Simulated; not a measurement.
# Mo2As4, r2SCAN +U: a self-consistent calculation at fixed positions

Program: an electronic-structure code (development build), plane waves with its own PAW datasets. The cell is a slab in vacuum. It was generated, and needn't be a real material.

## Input

Lengths are in Å, energies in eV and positions fractional. Keys for the starting density, mixing and convergence are left out.

```yaml
crystal:
  lattice:
    - [5.100498, 0.0, 0.0]
    - [-1.42191, 6.821526, 0.0]
    - [0.0, 0.0, 19.43994936]
  atoms:
    - { symbol: Mo, position: [0.291196, 0.746683, 0.50938086], spin: 2.0 }
    - { symbol: Mo, position: [0.429875, 0.386937, 0.56112714], spin: -2.0 }
    - { symbol: As, position: [0.071714, 0.054444, 0.56275606] }
    - { symbol: As, position: [0.644484, 0.081613, 0.51391303] }
    - { symbol: As, position: [0.745435, 0.634463, 0.4673581] }
    - { symbol: As, position: [0.173506, 0.401624, 0.43724394] }
kpoints:
  mp_grid: { grid: [4, 3, 1], shift: [0.5, 0.0, 0.0] }
magnetization:
  spin_polarized: true
scf:
  occupations: { method: fermi_dirac }
hamiltonian:
  pseudopotentials: { kind: paw }
  xc: r2scan
  hubbard:
    projectors: all-electron-ortho-atomic
    sites: [{ species: Mo, l: d, u_eff: 2.64 }]
efield:
  axis: 3
  dipole_correction: true
basis:
  ecutwfc: 500
```

## Result

- Free energy: -29383.3120 eV per cell, -4897.2187 eV per atom (its zero depends on the PAW datasets)
- Energy extrapolated to zero smearing: -29383.2452 eV per cell
- Valence electrons: 88
- k-points at the start of the run: 6
- Spin: collinear
- Total spin moment of the cell: about 0.2 μB

Electrons near each atom are the smooth valence density's integral over a sphere (radii in Å: Mo 1.40, As 1.40). The spheres may overlap, only waves up to 11 Å⁻¹ are summed, and the values aren't ionic charges. The spin moments are the program's own, from other spheres that don't overlap.

| Atom | Electrons | Spin moment, μB |
|---|---|---|
| Mo 1 | 12.36 | 2.62 |
| Mo 2 | 12.36 | -2.73 |
| As 3 | 13.97 | -0.03 |
| As 4 | 13.97 | 0.04 |
| As 5 | 13.85 | 0.01 |
| As 6 | 13.71 | 0.14 |

Long-wave Fourier components of the smooth valence density, as its integral over the cell times exp(-iG·r), in electrons:

| h k l | d, Å | Re | Im |
|---|---|---|---|
| 0 0 1 | 19.440 | -83.2 | 4.20 |
| 0 0 2 | 9.720 | 69.8 | -7.36 |
| 0 1 0 | 6.822 | -4.87 | -4.70 |
| 0 0 3 | 6.480 | -51.3 | 8.86 |
| 0 1 1 | 6.437 | 7.72 | 12.0 |
| 0 1 -1 | 6.437 | 0.56 | -5.26 |
| 0 1 2 | 5.584 | -8.72 | -15.6 |
| 0 1 -2 | 5.584 | 4.46 | 16.0 |
| 1 0 0 | 4.993 | -3.57 | -9.29 |
| 0 0 4 | 4.860 | 31.3 | -8.62 |
| 1 0 1 | 4.836 | 5.99 | 5.58 |
| 1 0 -1 | 4.836 | 2.16 | 10.0 |
| 0 1 3 | 4.698 | 7.99 | 15.4 |
| 0 1 -3 | 4.698 | -9.28 | -25.5 |

This state isn't known to be the ground state.
